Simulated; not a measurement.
# SrGa4, a composed functional: a self-consistent calculation at fixed positions

Program: an electronic-structure code (development build), plane waves with its own PAW datasets. The cell is a slab in vacuum. It was generated, and needn't be a real material.

## Input

Lengths are in Å, energies in eV and positions fractional. Keys for the starting density, mixing and convergence are left out.

```yaml
crystal:
  lattice:
    - [4.335722, 0.0, 0.0]
    - [-0.279963, -4.212793, 0.0]
    - [0.0, 0.0, 20.96582615]
  atoms:
    - { symbol: Sr, position: [0.107045, 0.16165, 0.45305479] }
    - { symbol: Ga, position: [0.597462, 0.159362, 0.59457834] }
    - { symbol: Ga, position: [0.183114, 0.659255, 0.58709205] }
    - { symbol: Ga, position: [0.655287, 0.685451, 0.52279021] }
    - { symbol: Ga, position: [0.698636, 0.619682, 0.40542166] }
kpoints:
  mp_grid: { grid: [4, 4, 1], shift: [0.5, 0.5, 0.0] }
magnetization:
  spin_polarized: false
scf:
  occupations: { method: fermi_dirac }
  lower_state_search: "off"
hamiltonian:
  pseudopotentials: { kind: paw }
  xc: { exchange: { pbe: 0.79, rpw86: 0.21 }, correlation: lyp }
efield:
  axis: 3
  dipole_correction: true
  amplitude: 0.001
basis:
  ecutwfc: 420
```

## Result

- Free energy: -18708.9919 eV per cell, -3741.7984 eV per atom (its zero depends on the PAW datasets)
- Energy extrapolated to zero smearing: -18708.9194 eV per cell
- Valence electrons: 62
- k-points at the start of the run: 8
- Spin: not polarised

Electrons near each atom are the smooth valence density's integral over a sphere (radii in Å: Sr 1.40, Ga 1.40). The spheres may overlap, only waves up to 11 Å⁻¹ are summed, and the values aren't ionic charges.

| Atom | Electrons |
|---|---|
| Sr 1 | 8.10 |
| Ga 2 | 11.88 |
| Ga 3 | 11.93 |
| Ga 4 | 12.29 |
| Ga 5 | 11.92 |

Long-wave Fourier components of the smooth valence density, as its integral over the cell times exp(-iG·r), in electrons:

| h k l | d, Å | Re | Im |
|---|---|---|---|
| 0 0 1 | 20.966 | -54.4 | 5.69 |
| 0 0 2 | 10.483 | 34.6 | -9.54 |
| 0 0 3 | 6.989 | -10.3 | 10.5 |
| 0 0 4 | 5.242 | -10.4 | -8.50 |
| 1 0 0 | 4.326 | -8.70 | 11.4 |
| 1 0 1 | 4.237 | 12.3 | -13.1 |
| 1 0 -1 | 4.237 | 2.51 | -7.07 |
| 0 1 0 | 4.213 | -8.62 | 11.6 |
| 0 0 5 | 4.193 | 21.8 | 4.72 |
| 0 1 1 | 4.130 | 8.98 | -7.72 |
| 0 1 -1 | 4.130 | 6.04 | -13.7 |
| 1 0 2 | 3.999 | -11.6 | 12.1 |
| 1 0 -2 | 3.999 | 3.44 | 1.34 |
| 0 1 2 | 3.909 | -5.96 | 3.95 |

This state isn't known to be the ground state.
